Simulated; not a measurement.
# Ag4Hg2S3, a composed functional: a self-consistent calculation at fixed positions

Program: an electronic-structure code (development build), plane waves with its own PAW datasets. The cell is a crystal's, with a point defect. It was generated, and needn't be a real material.

## Input

Lengths are in Å, energies in eV and positions fractional. Keys for the starting density, mixing and convergence are left out.

```yaml
crystal:
  lattice:
    - [4.100824, -0.051394, 0.080773]
    - [-0.101849, 7.821429, 0.158959]
    - [-1.841021, 0.149544, 6.185467]
  atoms:
    - { symbol: Ag, position: [0.633188, 0.148562, 0.401347] }
    - { symbol: Ag, position: [0.358689, 0.654867, 0.078077] }
    - { symbol: Ag, position: [0.36984, 0.84607, 0.592066] }
    - { symbol: Ag, position: [0.635555, 0.352698, 0.918619] }
    - { symbol: Hg, position: [0.995287, 0.002814, 0.000972] }
    - { symbol: Hg, position: [0.005502, 0.498547, 0.496912] }
    - { symbol: S, position: [0.792847, 0.875725, 0.259725] }
    - { symbol: S, position: [0.785621, 0.628885, 0.759639] }
    - { symbol: S, position: [0.210965, 0.134899, 0.734367] }
kpoints:
  mp_grid: { grid: [5, 3, 3], shift: [0.0, 0.5, 0.5] }
magnetization:
  spin_polarized: false
scf:
  occupations: { method: fermi_dirac }
  lower_state_search: "off"
hamiltonian:
  pseudopotentials: { kind: paw }
  xc: { exchange: { rpbe: 0.55, pbe: 0.45 }, correlation: pbe }
basis:
  ecutwfc: 420
```

## Result

- Free energy: -60733.3463 eV per cell, -6748.1496 eV per atom (its zero depends on the PAW datasets)
- Energy extrapolated to zero smearing: -60733.3359 eV per cell
- Valence electrons: 134
- k-points at the start of the run: 23
- Spin: not polarised

Electrons near each atom are the smooth valence density's integral over a sphere (radii in Å: Ag 1.40, Hg 1.40, S 1.32). The spheres may overlap, only waves up to 11 Å⁻¹ are summed, and the values aren't ionic charges.

| Atom | Electrons |
|---|---|
| Ag 1 | 17.90 |
| Ag 2 | 17.91 |
| Ag 3 | 18.00 |
| Ag 4 | 17.97 |
| Hg 5 | 18.78 |
| Hg 6 | 18.57 |
| S 7 | 5.45 |
| S 8 | 5.40 |
| S 9 | 5.37 |

Long-wave Fourier components of the smooth valence density, as its integral over the cell times exp(-iG·r), in electrons:

| h k l | d, Å | Re | Im |
|---|---|---|---|
| 0 1 0 | 7.815 | 3.52 | 3.97 |
| 0 0 1 | 6.217 | 1.21 | 4.20 |
| 0 1 1 | 4.965 | 1.48 | -3.88 |
| 0 1 -1 | 4.770 | -0.52 | 4.15 |
| 1 0 0 | 3.953 | -6.41 | 3.42 |
| 0 2 0 | 3.907 | 10.2 | -3.76 |
| 1 0 -1 | 3.828 | -5.27 | 0.82 |
| 1 -1 0 | 3.547 | -27.2 | -0.89 |
| 1 1 0 | 3.509 | 27.2 | -1.15 |
| 1 -1 -1 | 3.491 | 27.4 | -4.00 |
| 1 1 -1 | 3.387 | 25.7 | 2.41 |
| 0 2 1 | 3.371 | -18.0 | -1.48 |
| 0 2 -1 | 3.248 | 17.0 | 0.11 |
| 0 0 2 | 3.108 | 40.7 | 1.22 |

This state isn't known to be the ground state.
